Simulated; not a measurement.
# Hg4Se4Cl4Cu4, r2SCAN: a self-consistent calculation at fixed positions

Program: an electronic-structure code (development build), plane waves with its own PAW datasets. The cell is a known structure type with other elements put in, at an estimated volume. It was generated, and needn't be a real material.

## Input

Lengths are in Å, energies in eV and positions fractional. Keys for the starting density, mixing and convergence are left out.

```yaml
crystal:
  lattice:
    - [10.039732, 0.0, 0.0]
    - [0.0, 8.992196, 0.0]
    - [0.0, 0.0, 4.166991]
  atoms:
    - { symbol: Hg, position: [0.25, 0.7172, 0.5] }
    - { symbol: Hg, position: [0.75, 0.2828, 0.5] }
    - { symbol: Se, position: [0.0072, 0.7238, 0.5] }
    - { symbol: Se, position: [0.9928, 0.2762, 0.5] }
    - { symbol: Se, position: [0.5072, 0.2762, 0.5] }
    - { symbol: Se, position: [0.4928, 0.7238, 0.5] }
    - { symbol: Hg, position: [0.5, 0.5, 0.5] }
    - { symbol: Hg, position: [0.0, 0.5, 0.5] }
    - { symbol: Cl, position: [0.25, 0.0495, 0.0] }
    - { symbol: Cl, position: [0.75, 0.9505, 0.0] }
    - { symbol: Cl, position: [0.25, 0.4743, 0.0] }
    - { symbol: Cl, position: [0.75, 0.5257, 0.0] }
    - { symbol: Cu, position: [0.0825, 0.3032, 0.0] }
    - { symbol: Cu, position: [0.9175, 0.6968, 0.0] }
    - { symbol: Cu, position: [0.5825, 0.6968, 0.0] }
    - { symbol: Cu, position: [0.4175, 0.3032, 0.0] }
kpoints:
  mp_grid: { grid: [2, 2, 4], shift: [0.0, 0.5, 0.0] }
magnetization:
  spin_polarized: false
scf:
  occupations: { method: fermi_dirac }
  lower_state_search: "off"
hamiltonian:
  pseudopotentials: { kind: paw }
  xc: r2scan
basis:
  ecutwfc: 500
```

## Result

- Free energy: -108077.4708 eV per cell, -6754.8419 eV per atom (its zero depends on the PAW datasets)
- Energy extrapolated to zero smearing: -108077.4707 eV per cell
- Valence electrons: 248
- k-points at the start of the run: 6
- Spin: not polarised

Electrons near each atom are the smooth valence density's integral over a sphere (radii in Å: Hg 1.40, Se 1.40, Cl 1.28, Cu 1.40). The spheres may overlap, only waves up to 11 Å⁻¹ are summed, and the values aren't ionic charges.

| Atom | Electrons |
|---|---|
| Hg 1 | 18.65 |
| Hg 2 | 18.65 |
| Se 3 | 16.11 |
| Se 4 | 16.11 |
| Se 5 | 16.11 |
| Se 6 | 16.11 |
| Hg 7 | 19.72 |
| Hg 8 | 19.72 |
| Cl 9 | 6.12 |
| Cl 10 | 6.12 |
| Cl 11 | 6.35 |
| Cl 12 | 6.35 |
| Cu 13 | 18.72 |
| Cu 14 | 18.72 |
| Cu 15 | 18.72 |
| Cu 16 | 18.72 |

Long-wave Fourier components of the smooth valence density, as its integral over the cell times exp(-iG·r), in electrons:

| h k l | d, Å | Re | Im |
|---|---|---|---|
| 0 1 0 | 8.992 | -79.2 | 0.00 |
| 1 1 0 | 6.698 | -1.53 | 0.00 |
| 1 -1 0 | 6.698 | 1.53 | 0.00 |
| 2 0 0 | 5.020 | 67.2 | 0.00 |
| 0 2 0 | 4.496 | -80.9 | 0.00 |
| 2 1 0 | 4.383 | -44.6 | 0.00 |
| 2 -1 0 | 4.383 | -44.6 | 0.00 |
| 0 0 1 | 4.167 | -27.6 | 0.00 |
| 1 2 0 | 4.103 | 4.14 | 0.00 |
| 1 -2 0 | 4.103 | -4.14 | 0.00 |
| 0 1 1 | 3.781 | 22.2 | 0.00 |
| 0 1 -1 | 3.781 | 22.2 | 0.00 |
| 1 1 1 | 3.538 | -62.7 | 0.00 |
| 1 1 -1 | 3.538 | -62.7 | 0.00 |

This state isn't known to be the ground state.
